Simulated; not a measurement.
# Se4CrNb2, a composed functional: a self-consistent calculation at fixed positions

Program: an electronic-structure code (development build), plane waves with its own PAW datasets. The cell is a slab in vacuum. It was generated, and needn't be a real material.

## Input

Lengths are in Å, energies in eV and positions fractional. Keys for the starting density, mixing and convergence are left out.

```yaml
crystal:
  lattice:
    - [3.54028, 0.0, 0.0]
    - [-1.545856, 6.763765, 0.0]
    - [0.0, 0.0, 22.01195466]
  atoms:
    - { symbol: Se, position: [0.541987, 0.041829, 0.52228598] }
    - { symbol: Se, position: [0.262688, 0.47055, 0.53821085] }
    - { symbol: Cr, position: [0.885817, 0.757362, 0.52781906] }
    - { symbol: Se, position: [0.865393, 0.742648, 0.41517937] }
    - { symbol: Se, position: [0.061048, 0.179125, 0.3861538] }
    - { symbol: Nb, position: [0.108579, 0.157948, 0.6138462] }
    - { symbol: Nb, position: [0.683646, 0.370307, 0.44514169] }
kpoints:
  mp_grid: { grid: [5, 3, 1], shift: [0.0, 0.0, 0.0] }
magnetization:
  spin_polarized: false
scf:
  occupations: { method: fermi_dirac, width: 0.0345 }
  lower_state_search: "off"
hamiltonian:
  pseudopotentials: { kind: paw }
  xc: { exchange: { rpw86: 0.74, slater: 0.26 }, correlation: pbe }
efield:
  axis: 3
  dipole_correction: true
basis:
  ecutwfc: 420
```

## Result

- Free energy: -34301.0821 eV per cell, -4900.1546 eV per atom (its zero depends on the PAW datasets)
- Energy extrapolated to zero smearing: -34301.0516 eV per cell
- Valence electrons: 104
- k-points at the start of the run: 8
- Spin: not polarised

Electrons near each atom are the smooth valence density's integral over a sphere (radii in Å: Se 1.40, Cr 1.40, Nb 1.40). The spheres may overlap, only waves up to 11 Å⁻¹ are summed, and the values aren't ionic charges.

| Atom | Electrons |
|---|---|
| Se 1 | 15.05 |
| Se 2 | 15.10 |
| Cr 3 | 13.15 |
| Se 4 | 14.91 |
| Se 5 | 15.02 |
| Nb 6 | 11.01 |
| Nb 7 | 11.22 |

Long-wave Fourier components of the smooth valence density, as its integral over the cell times exp(-iG·r), in electrons:

| h k l | d, Å | Re | Im |
|---|---|---|---|
| 0 0 1 | 22.012 | -92.2 | -6.04 |
| 0 0 2 | 11.006 | 62.1 | 8.50 |
| 0 0 3 | 7.337 | -27.0 | -5.16 |
| 0 1 0 | 6.764 | 4.42 | -9.74 |
| 0 1 1 | 6.465 | -1.16 | 7.15 |
| 0 1 -1 | 6.465 | -3.23 | 4.37 |
| 0 1 2 | 5.763 | -4.47 | 1.15 |
| 0 1 -2 | 5.763 | -1.27 | 5.96 |
| 0 0 4 | 5.503 | 0.25 | -3.82 |
| 0 1 3 | 4.973 | 8.48 | -9.28 |
| 0 1 -3 | 4.973 | 5.78 | -15.1 |
| 0 0 5 | 4.402 | 11.5 | 15.9 |
| 0 1 4 | 4.269 | -7.40 | 11.7 |
| 0 1 -4 | 4.269 | -7.23 | 17.9 |

This state isn't known to be the ground state.
